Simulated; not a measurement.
# Sc6Ge6Ni4, RPBE: a self-consistent calculation at fixed positions

Program: an electronic-structure code (development build), plane waves with its own PAW datasets. The cell is a known structure type with other elements put in, then strained and with its atoms displaced. It was generated, and needn't be a real material.

## Input

Lengths are in Å, energies in eV and positions fractional. Keys for the starting density, mixing and convergence are left out.

```yaml
crystal:
  lattice:
    - [4.110061, 0.036437, 0.012407]
    - [2.010697, -4.933071, 0.007066]
    - [-0.04086, 0.002333, -13.421744]
  atoms:
    - { symbol: Sc, position: [0.396459, 0.288488, 0.752612] }
    - { symbol: Sc, position: [0.658724, 0.741018, 0.26491] }
    - { symbol: Ge, position: [0.46821, 0.213744, 0.967944] }
    - { symbol: Ge, position: [0.582237, 0.773969, 0.458112] }
    - { symbol: Ge, position: [0.564683, 0.7035, 0.03245] }
    - { symbol: Ge, position: [0.348787, 0.268766, 0.530828] }
    - { symbol: Sc, position: [0.097197, 0.849228, 0.899867] }
    - { symbol: Sc, position: [0.917951, 0.18354, 0.387796] }
    - { symbol: Sc, position: [0.949103, 0.150414, 0.093699] }
    - { symbol: Sc, position: [0.065954, 0.868218, 0.625842] }
    - { symbol: Ni, position: [0.142301, 0.567436, 0.395992] }
    - { symbol: Ni, position: [0.780861, 0.423322, 0.87221] }
    - { symbol: Ni, position: [0.884926, 0.307294, 0.588812] }
    - { symbol: Ni, position: [0.176863, 0.618413, 0.083505] }
    - { symbol: Ge, position: [0.67634, 0.668995, 0.747741] }
    - { symbol: Ge, position: [0.362623, 0.29259, 0.242508] }
kpoints:
  mp_grid: { grid: [5, 4, 2], shift: [0.5, 0.5, 0.0] }
magnetization:
  spin_polarized: false
scf:
  occupations: { method: fermi_dirac, width: 0.0216 }
  lower_state_search: "off"
hamiltonian:
  pseudopotentials: { kind: paw }
  xc: rpbe
basis:
  ecutwfc: 420
```

## Result

- Free energy: -62031.0181 eV per cell, -3876.9386 eV per atom (its zero depends on the PAW datasets)
- Energy extrapolated to zero smearing: -62031.0126 eV per cell
- Valence electrons: 222
- k-points at the start of the run: 20
- Spin: not polarised

Electrons near each atom are the smooth valence density's integral over a sphere (radii in Å: Sc 1.40, Ge 1.40, Ni 1.38). The spheres may overlap, only waves up to 11 Å⁻¹ are summed, and the values aren't ionic charges.

| Atom | Electrons |
|---|---|
| Sc 1 | 9.55 |
| Sc 2 | 9.58 |
| Ge 3 | 13.23 |
| Ge 4 | 13.16 |
| Ge 5 | 13.74 |
| Ge 6 | 13.60 |
| Sc 7 | 9.64 |
| Sc 8 | 9.62 |
| Sc 9 | 9.64 |
| Sc 10 | 9.67 |
| Ni 11 | 17.95 |
| Ni 12 | 18.07 |
| Ni 13 | 18.23 |
| Ni 14 | 18.24 |
| Ge 15 | 13.39 |
| Ge 16 | 13.08 |

Long-wave Fourier components of the smooth valence density, as its integral over the cell times exp(-iG·r), in electrons:

| h k l | d, Å | Re | Im |
|---|---|---|---|
| 0 0 1 | 13.422 | 0.20 | 2.60 |
| 0 0 2 | 6.711 | 29.6 | 5.63 |
| 0 1 0 | 4.951 | -38.9 | -7.68 |
| 0 1 -1 | 4.645 | -13.4 | 11.6 |
| 0 1 1 | 4.644 | 6.76 | 11.3 |
| 0 0 3 | 4.474 | 3.88 | -8.12 |
| 0 1 -2 | 3.985 | 8.00 | 9.64 |
| 0 1 2 | 3.983 | -2.24 | -11.5 |
| 1 0 0 | 3.820 | -1.58 | 0.10 |
| 1 1 0 | 3.772 | -5.72 | -2.55 |
| 1 0 -1 | 3.679 | 11.1 | 0.89 |
| 1 0 1 | 3.669 | -37.0 | 2.32 |
| 1 1 -1 | 3.637 | -8.35 | -6.50 |
| 1 1 1 | 3.626 | 39.0 | 14.0 |

This state isn't known to be the ground state.
